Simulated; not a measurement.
# Sn4Ag2Hg, PBE: a self-consistent calculation at fixed positions

Program: an electronic-structure code (development build), plane waves with its own PAW datasets. The cell is a crystal's, with a point defect. It was generated, and needn't be a real material.

## Input

Lengths are in Å, energies in eV and positions fractional. Keys for the starting density, mixing and convergence are left out.

```yaml
crystal:
  lattice:
    - [-3.657728, 3.496261, 3.229506]
    - [3.586143, -3.397939, 3.038828]
    - [3.605945, 3.346157, -3.119164]
  atoms:
    - { symbol: Sn, position: [0.679273, 0.191033, 0.836019] }
    - { symbol: Sn, position: [0.175094, 0.347171, 0.49816] }
    - { symbol: Sn, position: [0.335255, 0.831032, 0.175345] }
    - { symbol: Sn, position: [0.818998, 0.651044, 0.490767] }
    - { symbol: Ag, position: [0.259683, 0.249737, 0.006611] }
    - { symbol: Ag, position: [0.736559, 0.733942, 0.001448] }
    - { symbol: Hg, position: [0.289168, 0.83484, 0.813547] }
kpoints:
  mp_grid: { grid: [4, 4, 4], shift: [0.0, 0.5, 0.5] }
magnetization:
  spin_polarized: false
scf:
  occupations: { method: fermi_dirac }
  lower_state_search: "off"
hamiltonian:
  pseudopotentials: { kind: paw }
  xc: pbe
basis:
  ecutwfc: 420
```

## Result

- Free energy: -53081.8084 eV per cell, -7583.1155 eV per atom (its zero depends on the PAW datasets)
- Energy extrapolated to zero smearing: -53081.7508 eV per cell
- Valence electrons: 114
- k-points at the start of the run: 32
- Spin: not polarised

Electrons near each atom are the smooth valence density's integral over a sphere (radii in Å: Sn 1.40, Ag 1.40, Hg 1.40). The spheres may overlap, only waves up to 11 Å⁻¹ are summed, and the values aren't ionic charges.

| Atom | Electrons |
|---|---|
| Sn 1 | 12.47 |
| Sn 2 | 12.22 |
| Sn 3 | 13.00 |
| Sn 4 | 12.39 |
| Ag 5 | 18.19 |
| Ag 6 | 18.09 |
| Hg 7 | 19.89 |

Long-wave Fourier components of the smooth valence density, as its integral over the cell times exp(-iG·r), in electrons:

| h k l | d, Å | Re | Im |
|---|---|---|---|
| 1 -1 0 | 4.991 | 4.90 | -6.36 |
| 0 0 1 | 4.921 | 27.1 | 13.2 |
| 1 0 -1 | 4.776 | -15.9 | -2.51 |
| 1 0 0 | 4.694 | -6.97 | -15.1 |
| 0 1 0 | 4.672 | 3.33 | 13.1 |
| 0 1 -1 | 4.549 | 14.2 | -2.14 |
| 1 -1 -1 | 3.595 | 0.83 | 10.2 |
| 1 -1 1 | 3.420 | 8.89 | -15.8 |
| 1 1 -1 | 3.132 | 2.77 | -15.8 |
| 2 -1 -1 | 2.891 | -14.7 | 5.13 |
| 1 0 -2 | 2.830 | 15.5 | 10.0 |
| 2 -1 0 | 2.826 | 20.5 | 12.2 |
| 0 1 1 | 2.818 | 15.8 | 8.19 |
| 1 -2 0 | 2.811 | -30.3 | 7.47 |

This state isn't known to be the ground state.
